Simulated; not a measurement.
# La2O6Mn2, PBE: a self-consistent calculation at fixed positions

Program: an electronic-structure code (development build), plane waves with its own PAW datasets. The cell matches entry 1521791 of the Crystallography Open Database, at 1.030 times its volume per atom.

## Input

Lengths are in Å, energies in eV and positions fractional. Keys for the starting density, mixing and convergence are left out.

```yaml
crystal:
  lattice:
    - [2.79286, 1.612456, 4.498398]
    - [-2.79286, 1.612456, 4.498398]
    - [0.0, -3.224912, 4.498398]
  atoms:
    - { symbol: La, position: [0.25, 0.25, 0.25] }
    - { symbol: La, position: [0.75, 0.75, 0.75] }
    - { symbol: O, position: [0.7052, 0.7948, 0.25] }
    - { symbol: O, position: [0.25, 0.7052, 0.7948] }
    - { symbol: O, position: [0.7948, 0.25, 0.7052] }
    - { symbol: O, position: [0.2948, 0.2052, 0.75] }
    - { symbol: O, position: [0.75, 0.2948, 0.2052] }
    - { symbol: O, position: [0.2052, 0.75, 0.2948] }
    - { symbol: Mn, position: [0.0, 0.0, 0.0] }
    - { symbol: Mn, position: [0.5, 0.5, 0.5] }
kpoints:
  mp_grid: { grid: [4, 4, 4], shift: [0.5, 0.5, 0.5] }
magnetization:
  spin_polarized: false
scf:
  occupations: { method: fermi_dirac }
  lower_state_search: "off"
hamiltonian:
  pseudopotentials: { kind: paw }
  xc: pbe
basis:
  ecutwfc: 420
```

## Result

- Free energy: -23711.4794 eV per cell, -2371.1479 eV per atom (its zero depends on the PAW datasets)
- Energy extrapolated to zero smearing: -23711.2644 eV per cell
- Valence electrons: 88
- k-points at the start of the run: 10
- Spin: not polarised

Electrons near each atom are the smooth valence density's integral over a sphere (radii in Å: La 1.40, O 0.95, Mn 1.40). The spheres may overlap, only waves up to 11 Å⁻¹ are summed, and the values aren't ionic charges.

| Atom | Electrons |
|---|---|
| La 1 | 8.11 |
| La 2 | 8.11 |
| O 3 | 5.67 |
| O 4 | 5.67 |
| O 5 | 5.67 |
| O 6 | 5.67 |
| O 7 | 5.67 |
| O 8 | 5.67 |
| Mn 9 | 15.31 |
| Mn 10 | 15.31 |

Long-wave Fourier components of the smooth valence density, as its integral over the cell times exp(-iG·r), in electrons:

| h k l | d, Å | Re | Im |
|---|---|---|---|
| 0 1 1 | 3.932 | 21.4 | 0.00 |
| 1 0 1 | 3.932 | 21.4 | 0.00 |
| 1 1 0 | 3.932 | 21.4 | 0.00 |
| 0 1 -1 | 2.793 | 17.5 | 0.00 |
| 1 0 -1 | 2.793 | 17.5 | 0.00 |
| 1 -1 0 | 2.793 | 17.5 | 0.00 |
| 1 2 1 | 2.767 | 18.7 | 0.00 |
| 2 1 1 | 2.767 | 18.7 | 0.00 |
| 1 1 2 | 2.767 | 18.7 | 0.00 |
| 0 2 1 | 2.373 | 8.14 | 0.00 |
| 1 2 0 | 2.373 | -8.14 | 0.00 |
| 2 0 1 | 2.373 | -8.14 | 0.00 |
| 2 1 0 | 2.373 | 8.14 | 0.00 |
| 0 1 2 | 2.373 | -8.14 | 0.00 |

This state isn't known to be the ground state.
